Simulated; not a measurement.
# O6K2Na4B2, r2SCAN: a self-consistent calculation at fixed positions

Program: an electronic-structure code (development build), plane waves with its own PAW datasets. The cell is a known structure type with other elements put in, then strained and with its atoms displaced. It was generated, and needn't be a real material.

## Input

Lengths are in Å, energies in eV and positions fractional. Keys for the starting density, mixing and convergence are left out.

```yaml
crystal:
  lattice:
    - [6.033743, 0.016814, -0.008617]
    - [0.015572, 5.57353, -0.010253]
    - [-0.007797, -0.010016, 5.49118]
  atoms:
    - { symbol: O, position: [0.248028, 0.948709, 0.665629] }
    - { symbol: O, position: [0.259875, 0.522506, 0.657048] }
    - { symbol: O, position: [0.737774, 0.0665, 0.354261] }
    - { symbol: O, position: [0.739218, 0.469174, 0.321213] }
    - { symbol: K, position: [0.735995, 0.747422, 0.896041] }
    - { symbol: K, position: [0.244781, 0.242912, 0.125375] }
    - { symbol: O, position: [0.250454, 0.745916, 0.018608] }
    - { symbol: O, position: [0.733511, 0.260843, 0.963392] }
    - { symbol: Na, position: [0.504227, 0.740787, 0.350531] }
    - { symbol: Na, position: [0.006461, 0.730075, 0.35933] }
    - { symbol: Na, position: [0.988046, 0.246122, 0.63297] }
    - { symbol: Na, position: [0.506091, 0.255262, 0.631957] }
    - { symbol: B, position: [0.237791, 0.751979, 0.80179] }
    - { symbol: B, position: [0.743213, 0.251423, 0.214449] }
kpoints:
  mp_grid: { grid: [3, 3, 4], shift: [0.5, 0.5, 0.0] }
magnetization:
  spin_polarized: false
scf:
  occupations: { method: fermi_dirac }
  lower_state_search: "off"
hamiltonian:
  pseudopotentials: { kind: paw }
  xc: r2scan
basis:
  ecutwfc: 500
```

## Result

- Free energy: -12776.5954 eV per cell, -912.6140 eV per atom (its zero depends on the PAW datasets)
- Energy extrapolated to zero smearing: -12776.5954 eV per cell
- Valence electrons: 96
- k-points at the start of the run: 19
- Spin: not polarised

Electrons near each atom are the smooth valence density's integral over a sphere (radii in Å: O 0.95, K 1.40, Na 1.40, B 1.15). The spheres may overlap, only waves up to 11 Å⁻¹ are summed, and the values aren't ionic charges.

| Atom | Electrons |
|---|---|
| O 1 | 5.92 |
| O 2 | 5.79 |
| O 3 | 5.98 |
| O 4 | 5.95 |
| K 5 | 7.85 |
| K 6 | 7.84 |
| O 7 | 6.07 |
| O 8 | 5.87 |
| Na 9 | 8.55 |
| Na 10 | 8.44 |
| Na 11 | 8.49 |
| Na 12 | 8.61 |
| B 13 | 6.10 |
| B 14 | 5.96 |

Long-wave Fourier components of the smooth valence density, as its integral over the cell times exp(-iG·r), in electrons:

| h k l | d, Å | Re | Im |
|---|---|---|---|
| 1 0 0 | 6.034 | -2.14 | 0.71 |
| 0 1 0 | 5.573 | -2.55 | -0.93 |
| 0 0 1 | 5.491 | -9.24 | -0.84 |
| 1 1 0 | 4.106 | 8.55 | -0.60 |
| 1 -1 0 | 4.083 | -7.79 | -0.91 |
| 1 0 -1 | 4.067 | -11.2 | -0.38 |
| 1 0 1 | 4.055 | 10.1 | 0.18 |
| 0 1 -1 | 3.919 | -8.33 | 0.69 |
| 0 1 1 | 3.905 | 8.74 | 3.76 |
| 1 1 -1 | 3.295 | -0.41 | -3.82 |
| 1 1 1 | 3.281 | -2.17 | 0.18 |
| 1 -1 1 | 3.277 | 0.42 | -1.15 |
| 1 -1 -1 | 3.275 | 1.99 | -0.89 |
| 2 0 0 | 3.017 | -13.5 | -3.74 |

This state isn't known to be the ground state.
